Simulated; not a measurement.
# Fe7Ni7, r2SCAN: a self-consistent calculation at fixed positions

Program: an electronic-structure code (development build), plane waves with its own PAW datasets. The cell is a slab in vacuum. It was generated, and needn't be a real material.

## Input

Lengths are in Å, energies in eV and positions fractional. Keys for the starting density, mixing and convergence are left out.

```yaml
crystal:
  lattice:
    - [2.524773, 0.0, 0.0]
    - [0.016649, -2.554707, 0.0]
    - [0.0, 0.0, 40.28262903]
  atoms:
    - { symbol: Fe, position: [0.063636, 0.984134, 0.21100907] }
    - { symbol: Fe, position: [0.051876, 0.088039, 0.30138026] }
    - { symbol: Fe, position: [0.973166, 0.021305, 0.39170473] }
    - { symbol: Fe, position: [0.975793, 0.049557, 0.47313982] }
    - { symbol: Fe, position: [0.029371, 0.11631, 0.56387171] }
    - { symbol: Fe, position: [0.846126, 0.069822, 0.65253194] }
    - { symbol: Fe, position: [0.890384, 0.191106, 0.7386542] }
    - { symbol: Ni, position: [0.452855, 0.561615, 0.26120937] }
    - { symbol: Ni, position: [0.452763, 0.531894, 0.34632431] }
    - { symbol: Ni, position: [0.462202, 0.541068, 0.4305132] }
    - { symbol: Ni, position: [0.44235, 0.559931, 0.52292523] }
    - { symbol: Ni, position: [0.434526, 0.61162, 0.60670858] }
    - { symbol: Ni, position: [0.348226, 0.635689, 0.69317379] }
    - { symbol: Ni, position: [0.414932, 0.797976, 0.78899093] }
kpoints:
  mp_grid: { grid: [7, 7, 1], shift: [0.5, 0.0, 0.0] }
magnetization:
  spin_polarized: false
scf:
  occupations: { method: fermi_dirac, width: 0.0707 }
  lower_state_search: "off"
hamiltonian:
  pseudopotentials: { kind: paw }
  xc: r2scan
efield:
  axis: 3
  dipole_correction: true
basis:
  ecutwfc: 500
```

## Result

- Free energy: -72305.4366 eV per cell, -5164.6740 eV per atom (its zero depends on the PAW datasets)
- Energy extrapolated to zero smearing: -72305.1509 eV per cell
- Valence electrons: 238
- k-points at the start of the run: 25
- Spin: not polarised

Electrons near each atom are the smooth valence density's integral over a sphere (radii in Å: Fe 1.40, Ni 1.38). The spheres may overlap, only waves up to 11 Å⁻¹ are summed, and the values aren't ionic charges.

| Atom | Electrons |
|---|---|
| Fe 1 | 15.40 |
| Fe 2 | 16.05 |
| Fe 3 | 16.08 |
| Fe 4 | 15.81 |
| Fe 5 | 16.07 |
| Fe 6 | 16.01 |
| Fe 7 | 15.70 |
| Ni 8 | 17.94 |
| Ni 9 | 17.88 |
| Ni 10 | 18.18 |
| Ni 11 | 17.88 |
| Ni 12 | 17.93 |
| Ni 13 | 18.01 |
| Ni 14 | 17.38 |

Long-wave Fourier components of the smooth valence density, as its integral over the cell times exp(-iG·r), in electrons:

| h k l | d, Å | Re | Im |
|---|---|---|---|
| 0 0 1 | 40.283 | -116 | -0.42 |
| 0 0 2 | 20.141 | -39.0 | 1.42 |
| 0 0 3 | 13.428 | 20.1 | 0.10 |
| 0 0 4 | 10.071 | 25.0 | -0.99 |
| 0 0 5 | 8.056 | 8.80 | -2.28 |
| 0 0 6 | 6.714 | -16.3 | 1.35 |
| 0 0 7 | 5.755 | -7.28 | 6.46 |
| 0 0 8 | 5.035 | -8.97 | -6.97 |
| 0 0 9 | 4.476 | 14.9 | -1.50 |
| 0 0 10 | 4.028 | 11.5 | 0.37 |
| 0 0 11 | 3.662 | -2.50 | 11.5 |
| 0 0 12 | 3.357 | -15.2 | -14.2 |
| 0 0 13 | 3.099 | -8.52 | 4.14 |
| 0 0 14 | 2.877 | 7.46 | 4.23 |

This state isn't known to be the ground state.
